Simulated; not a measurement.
# Os2Se2Tl, r2SCAN with spin-orbit coupling: a self-consistent calculation at fixed positions

Program: an electronic-structure code (development build), plane waves with its own PAW datasets. The cell is a known structure type with other elements put in, at an estimated volume. It was generated, and needn't be a real material.

## Input

Lengths are in Å, energies in eV and positions fractional. Keys for the starting density, mixing and convergence are left out.

```yaml
crystal:
  lattice:
    - [0.0, 4.004398, 0.0]
    - [4.004398, 0.0, 0.0]
    - [2.002199, 2.002199, -6.945031]
  atoms:
    - { symbol: Os, position: [0.75, 0.25, 0.5], spin: 2, spin_axis: [0.26696, 0.26696, -0.926] }
    - { symbol: Os, position: [0.25, 0.75, 0.5], spin: 2, spin_axis: [0.26696, 0.26696, -0.926] }
    - { symbol: Se, position: [0.36, 0.36, 0.28] }
    - { symbol: Se, position: [0.64, 0.64, 0.72] }
    - { symbol: Tl, position: [0.0, 0.0, 0.0] }
kpoints:
  mp_grid: { grid: [5, 5, 3], shift: [0.5, 0.5, 0.5] }
magnetization:
  noncollinear: true
  spin_orbit: true
scf:
  occupations: { method: fermi_dirac }
hamiltonian:
  pseudopotentials: { kind: paw_fr }
  xc: r2scan
basis:
  ecutwfc: 500
```

## Result

- Free energy: -45119.6837 eV per cell, -9023.9367 eV per atom (its zero depends on the PAW datasets)
- Energy extrapolated to zero smearing: -45119.6301 eV per cell
- Valence electrons: 77
- k-points at the start of the run: 24
- Spin: spinor wavefunctions, with every site's spin moment under 0.01 μB

Electrons near each atom are the smooth valence density's integral over a sphere (radii in Å: Os 1.40, Se 1.40, Tl 1.40). The spheres may overlap, only waves up to 11 Å⁻¹ are summed, and the values aren't ionic charges.

| Atom | Electrons |
|---|---|
| Os 1 | 14.93 |
| Os 2 | 14.93 |
| Se 3 | 15.27 |
| Se 4 | 15.27 |
| Tl 5 | 11.15 |

Long-wave Fourier components of the smooth valence density, as its integral over the cell times exp(-iG·r), in electrons:

| h k l | d, Å | Re | Im |
|---|---|---|---|
| 0 0 1 | 6.945 | -22.8 | 0.00 |
| 0 1 0 | 3.848 | -7.20 | 0.00 |
| 0 1 1 | 3.848 | -7.20 | 0.00 |
| 1 0 0 | 3.848 | -7.20 | 0.00 |
| 1 0 1 | 3.848 | -7.20 | 0.00 |
| 0 0 2 | 3.473 | 6.78 | 0.00 |
| 0 1 2 | 3.029 | 26.0 | 0.00 |
| 0 1 -1 | 3.029 | 26.0 | 0.00 |
| 1 0 2 | 3.029 | 26.0 | 0.00 |
| 1 0 -1 | 3.029 | 26.0 | 0.00 |
| 1 1 1 | 2.832 | 10.3 | 0.00 |
| 1 -1 0 | 2.832 | 10.3 | 0.00 |
| 1 1 0 | 2.622 | 17.8 | 0.00 |
| 1 1 2 | 2.622 | 17.8 | 0.00 |

This state isn't known to be the ground state.
